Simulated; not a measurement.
# Cs2La2Cd2Au6, a composed functional: a self-consistent calculation at fixed positions

Program: an electronic-structure code (development build), plane waves with its own PAW datasets. The cell is a known structure type with other elements put in, then strained and with its atoms displaced. It was generated, and needn't be a real material.

## Input

Lengths are in Å, energies in eV and positions fractional. Keys for the starting density, mixing and convergence are left out.

```yaml
crystal:
  lattice:
    - [4.203883, -0.019791, -0.05648]
    - [2.137566, -7.735699, -0.076612]
    - [0.14814, -0.070481, -11.022674]
  atoms:
    - { symbol: Cs, position: [0.751698, 0.499235, 0.739739] }
    - { symbol: Cs, position: [0.277876, 0.483463, 0.250955] }
    - { symbol: La, position: [0.02697, 0.998504, 0.499341] }
    - { symbol: La, position: [0.043415, 0.991444, 0.99758] }
    - { symbol: Cd, position: [0.459415, 0.087636, 0.750975] }
    - { symbol: Cd, position: [0.542345, 0.923762, 0.253637] }
    - { symbol: Au, position: [0.074796, 0.860565, 0.744865] }
    - { symbol: Au, position: [0.921562, 0.138639, 0.259708] }
    - { symbol: Au, position: [0.360146, 0.259772, 0.555619] }
    - { symbol: Au, position: [0.613083, 0.757757, 0.053104] }
    - { symbol: Au, position: [0.670486, 0.741893, 0.439881] }
    - { symbol: Au, position: [0.371492, 0.261074, 0.952086] }
kpoints:
  mp_grid: { grid: [5, 3, 2], shift: [0.5, 0.0, 0.5] }
magnetization:
  spin_polarized: false
scf:
  occupations: { method: fermi_dirac }
  lower_state_search: "off"
hamiltonian:
  pseudopotentials: { kind: paw }
  xc: { exchange: b88, correlation: vwn5 }
basis:
  ecutwfc: 420
```

## Result

- Free energy: -120563.2005 eV per cell, -10046.9334 eV per atom (its zero depends on the PAW datasets)
- Energy extrapolated to zero smearing: -120563.1034 eV per cell
- Valence electrons: 194
- k-points at the start of the run: 15
- Spin: not polarised

Electrons near each atom are the smooth valence density's integral over a sphere (radii in Å: Cs 1.40, La 1.40, Cd 1.40, Au 1.40). The spheres may overlap, only waves up to 11 Å⁻¹ are summed, and the values aren't ionic charges.

| Atom | Electrons |
|---|---|
| Cs 1 | 6.73 |
| Cs 2 | 6.74 |
| La 3 | 8.33 |
| La 4 | 8.35 |
| Cd 5 | 19.02 |
| Cd 6 | 19.09 |
| Au 7 | 17.96 |
| Au 8 | 17.98 |
| Au 9 | 17.96 |
| Au 10 | 17.99 |
| Au 11 | 17.97 |
| Au 12 | 17.92 |

Long-wave Fourier components of the smooth valence density, as its integral over the cell times exp(-iG·r), in electrons:

| h k l | d, Å | Re | Im |
|---|---|---|---|
| 0 0 1 | 11.019 | -2.04 | -0.92 |
| 0 1 0 | 7.725 | 56.3 | -1.31 |
| 0 1 1 | 6.363 | 14.3 | -0.78 |
| 0 1 -1 | 6.289 | -13.0 | 1.77 |
| 0 0 2 | 5.510 | -13.7 | 1.40 |
| 0 1 2 | 4.512 | -26.2 | 2.06 |
| 0 1 -2 | 4.459 | -25.7 | -0.53 |
| 1 1 0 | 4.065 | -34.5 | 1.87 |
| 1 0 0 | 4.046 | -31.3 | -1.60 |
| 0 2 0 | 3.862 | -24.9 | 4.15 |
| 1 1 1 | 3.850 | -20.4 | -0.59 |
| 1 0 1 | 3.826 | 20.6 | -2.48 |
| 1 1 -1 | 3.778 | 23.4 | -2.88 |
| 1 0 -1 | 3.771 | -31.8 | -4.47 |

This state isn't known to be the ground state.
